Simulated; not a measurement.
# C2H4Cl2F2, r2SCAN: a self-consistent calculation at fixed positions

Program: an electronic-structure code (development build), plane waves with its own PAW datasets. The cell is a slab in vacuum. It was generated, and needn't be a real material.

## Input

Lengths are in Å, energies in eV and positions fractional. Keys for the starting density, mixing and convergence are left out.

```yaml
crystal:
  lattice:
    - [4.891401, 0.0, 0.0]
    - [-0.046237, -4.084165, 0.0]
    - [0.0, 0.0, 23.47873303]
  atoms:
    - { symbol: C, position: [0.075517, 0.824439, 0.55278976] }
    - { symbol: C, position: [0.525673, 0.363546, 0.44972051] }
    - { symbol: H, position: [0.026646, 0.582925, 0.53912555] }
    - { symbol: H, position: [0.569715, 0.09892, 0.46029741] }
    - { symbol: H, position: [0.247759, 0.861007, 0.57232477] }
    - { symbol: H, position: [0.327291, 0.386879, 0.43123986] }
    - { symbol: Cl, position: [0.81915, 0.961753, 0.596879] }
    - { symbol: Cl, position: [0.776425, 0.501815, 0.403121] }
    - { symbol: F, position: [0.037355, 0.036784, 0.50550418] }
    - { symbol: F, position: [0.525276, 0.498879, 0.49548438] }
kpoints:
  mp_grid: { grid: [4, 5, 1], shift: [0.0, 0.0, 0.0] }
magnetization:
  spin_polarized: false
scf:
  occupations: { method: fermi_dirac }
hamiltonian:
  pseudopotentials: { kind: paw }
  xc: r2scan
basis:
  ecutwfc: 500
efield:
  axis: 3
  dipole_correction: true
```

## Result

- Free energy: -4353.0840 eV per cell, -435.3084 eV per atom (its zero depends on the PAW datasets)
- Energy extrapolated to zero smearing: -4353.0840 eV per cell
- Valence electrons: 40
- k-points at the start of the run: 11
- Spin: not polarised

Electrons near each atom are the smooth valence density's integral over a sphere (radii in Å: C 1.06, H 0.66, Cl 1.28, F 0.96). The spheres may overlap, only waves up to 11 Å⁻¹ are summed, and the values aren't ionic charges.

| Atom | Electrons |
|---|---|
| C 1 | 4.81 |
| C 2 | 5.57 |
| H 3 | 0.92 |
| H 4 | 0.85 |
| H 5 | 1.06 |
| H 6 | 0.93 |
| Cl 7 | 6.43 |
| Cl 8 | 6.42 |
| F 9 | 6.81 |
| F 10 | 7.07 |

Long-wave Fourier components of the smooth valence density, as its integral over the cell times exp(-iG·r), in electrons:

| h k l | d, Å | Re | Im |
|---|---|---|---|
| 0 0 1 | 23.479 | -36.5 | 0.10 |
| 0 0 2 | 11.739 | 27.4 | -0.16 |
| 0 0 3 | 7.826 | -16.1 | 0.17 |
| 0 0 4 | 5.870 | 6.54 | -0.14 |
| 1 0 0 | 4.891 | 2.49 | 7.56 |
| 1 0 1 | 4.788 | -0.82 | -2.20 |
| 1 0 -1 | 4.788 | -3.03 | -9.43 |
| 0 0 5 | 4.696 | -1.22 | 0.09 |
| 1 0 2 | 4.515 | -1.48 | -5.04 |
| 1 0 -2 | 4.515 | 2.46 | 7.90 |
| 1 0 3 | 4.148 | 3.59 | 11.6 |
| 1 0 -3 | 4.148 | -1.32 | -4.59 |
| 0 1 0 | 4.084 | -0.95 | 0.13 |
| 0 1 1 | 4.024 | -1.87 | 6.91 |

This state isn't known to be the ground state.
